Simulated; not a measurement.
# S6Cs4, r2SCAN: a self-consistent calculation at fixed positions

Program: an electronic-structure code (development build), plane waves with its own PAW datasets. The cell is strained, with displaced atoms. It was generated, and needn't be a real material.

## Input

Lengths are in Å, energies in eV and positions fractional. Keys for the starting density, mixing and convergence are left out.

```yaml
crystal:
  lattice:
    - [3.759277, 5.438219, 0.05206]
    - [3.833713, -5.490696, 0.011446]
    - [-0.066791, -0.030114, -8.100687]
  atoms:
    - { symbol: S, position: [0.805774, 0.265419, 0.024708] }
    - { symbol: S, position: [0.206598, 0.797782, 0.532861] }
    - { symbol: Cs, position: [0.110425, 0.923474, 0.03649] }
    - { symbol: Cs, position: [0.88121, 0.099309, 0.54381] }
    - { symbol: S, position: [0.035592, 0.398564, 0.120023] }
    - { symbol: S, position: [0.945566, 0.628583, 0.635809] }
    - { symbol: S, position: [0.636531, 0.938189, 0.165171] }
    - { symbol: S, position: [0.394741, 0.03944, 0.653262] }
    - { symbol: Cs, position: [0.577032, 0.505305, 0.347451] }
    - { symbol: Cs, position: [0.457804, 0.570763, 0.824727] }
kpoints:
  mp_grid: { grid: [3, 3, 3], shift: [0.0, 0.0, 0.5] }
magnetization:
  spin_polarized: false
scf:
  occupations: { method: gaussian, width: 0.0105 }
  lower_state_search: "off"
hamiltonian:
  pseudopotentials: { kind: paw }
  xc: r2scan
basis:
  ecutwfc: 500
```

## Result

- Free energy: -28184.6012 eV per cell, -2818.4601 eV per atom (its zero depends on the PAW datasets)
- Energy extrapolated to zero smearing: -28184.6012 eV per cell
- Valence electrons: 72
- k-points at the start of the run: 14
- Spin: not polarised

Electrons near each atom are the smooth valence density's integral over a sphere (radii in Å: S 1.32, Cs 1.40). The spheres may overlap, only waves up to 11 Å⁻¹ are summed, and the values aren't ionic charges.

| Atom | Electrons |
|---|---|
| S 1 | 6.08 |
| S 2 | 5.99 |
| Cs 3 | 6.70 |
| Cs 4 | 6.71 |
| S 5 | 6.13 |
| S 6 | 5.66 |
| S 7 | 5.24 |
| S 8 | 5.63 |
| Cs 9 | 6.70 |
| Cs 10 | 6.69 |

Long-wave Fourier components of the smooth valence density, as its integral over the cell times exp(-iG·r), in electrons:

| h k l | d, Å | Re | Im |
|---|---|---|---|
| 0 0 1 | 8.100 | -0.73 | 1.27 |
| 0 1 0 | 6.276 | 1.86 | 3.52 |
| 1 0 0 | 6.195 | 3.04 | 2.87 |
| 1 -1 0 | 5.464 | -4.26 | 0.39 |
| 0 1 -1 | 4.984 | 2.67 | -4.78 |
| 1 0 -1 | 4.964 | -4.67 | 1.04 |
| 0 1 1 | 4.938 | -5.02 | -3.62 |
| 1 0 1 | 4.879 | 8.30 | -0.42 |
| 1 -1 -1 | 4.546 | -5.06 | 6.23 |
| 1 -1 1 | 4.514 | 3.95 | 4.31 |
| 0 0 2 | 4.050 | 7.40 | -13.7 |
| 1 1 0 | 3.796 | 9.98 | -4.53 |
| 1 1 -1 | 3.459 | 0.50 | -3.05 |
| 1 0 -2 | 3.418 | 11.9 | 10.6 |

This state isn't known to be the ground state.
